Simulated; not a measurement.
# F6Rb2Cu, a composed functional +U: a self-consistent calculation at fixed positions

Program: an electronic-structure code (development build), plane waves with its own PAW datasets. The cell is a known structure type with other elements put in, at an estimated volume. It was generated, and needn't be a real material.

## Input

Lengths are in Å, energies in eV and positions fractional. Keys for the starting density, mixing and convergence are left out.

```yaml
crystal:
  lattice:
    - [-3.12058, 3.12058, 4.410164]
    - [3.12058, -3.12058, 4.410164]
    - [3.12058, 3.12058, -4.410164]
  atoms:
    - { symbol: F, position: [0.199, 0.199, 0.0] }
    - { symbol: F, position: [0.801, 0.801, 0.0] }
    - { symbol: F, position: [0.197, 0.197, 0.394] }
    - { symbol: F, position: [0.197, 0.803, 0.0] }
    - { symbol: F, position: [0.803, 0.803, 0.606] }
    - { symbol: F, position: [0.803, 0.197, 0.0] }
    - { symbol: Rb, position: [0.75, 0.25, 0.5] }
    - { symbol: Rb, position: [0.25, 0.75, 0.5] }
    - { symbol: Cu, position: [0.0, 0.0, 0.0] }
kpoints:
  mp_grid: { grid: [4, 4, 4], shift: [0.0, 0.0, 0.0] }
magnetization:
  spin_polarized: false
scf:
  occupations: { method: fermi_dirac }
  lower_state_search: "off"
hamiltonian:
  pseudopotentials: { kind: paw }
  xc: { exchange: { rpbe: 0.8, slater: 0.2 }, correlation: lyp }
  hubbard:
    projectors: all-electron-ortho-atomic
    sites: [{ species: Cu, l: d, u_eff: 4.2 }]
basis:
  ecutwfc: 420
```

## Result

- Free energy: -17934.6614 eV per cell, -1992.7402 eV per atom (its zero depends on the PAW datasets)
- Energy extrapolated to zero smearing: -17934.5560 eV per cell
- Valence electrons: 79
- k-points at the start of the run: 13
- Spin: not polarised

Electrons near each atom are the smooth valence density's integral over a sphere (radii in Å: F 0.96, Rb 1.40, Cu 1.40). The spheres may overlap, only waves up to 11 Å⁻¹ are summed, and the values aren't ionic charges.

| Atom | Electrons |
|---|---|
| F 1 | 6.69 |
| F 2 | 6.69 |
| F 3 | 6.70 |
| F 4 | 6.70 |
| F 5 | 6.70 |
| F 6 | 6.70 |
| Rb 7 | 7.41 |
| Rb 8 | 7.41 |
| Cu 9 | 21.80 |

Eigenvalues of the Hubbard occupation matrices (for one spin):

- Cu 9 3d: 0.70 0.73 0.99 0.99 0.99

Long-wave Fourier components of the smooth valence density, as its integral over the cell times exp(-iG·r), in electrons:

| h k l | d, Å | Re | Im |
|---|---|---|---|
| 0 1 0 | 5.095 | 29.3 | 0.00 |
| 0 1 -1 | 5.095 | 29.3 | 0.00 |
| 1 0 0 | 5.095 | 29.3 | 0.00 |
| 1 0 -1 | 5.095 | 29.3 | 0.00 |
| 0 0 1 | 4.413 | 19.5 | 0.00 |
| 1 -1 0 | 4.413 | 19.5 | 0.00 |
| 1 1 -1 | 4.410 | 19.3 | 0.00 |
| 1 -1 1 | 3.121 | 16.8 | 0.00 |
| 1 -1 -1 | 3.121 | 16.8 | 0.00 |
| 0 2 -1 | 3.119 | 16.6 | 0.00 |
| 1 1 0 | 3.119 | 16.6 | 0.00 |
| 1 1 -2 | 3.119 | 16.6 | 0.00 |
| 2 0 -1 | 3.119 | 16.6 | 0.00 |
| 0 1 1 | 2.661 | 11.3 | 0.00 |

This state isn't known to be the ground state.
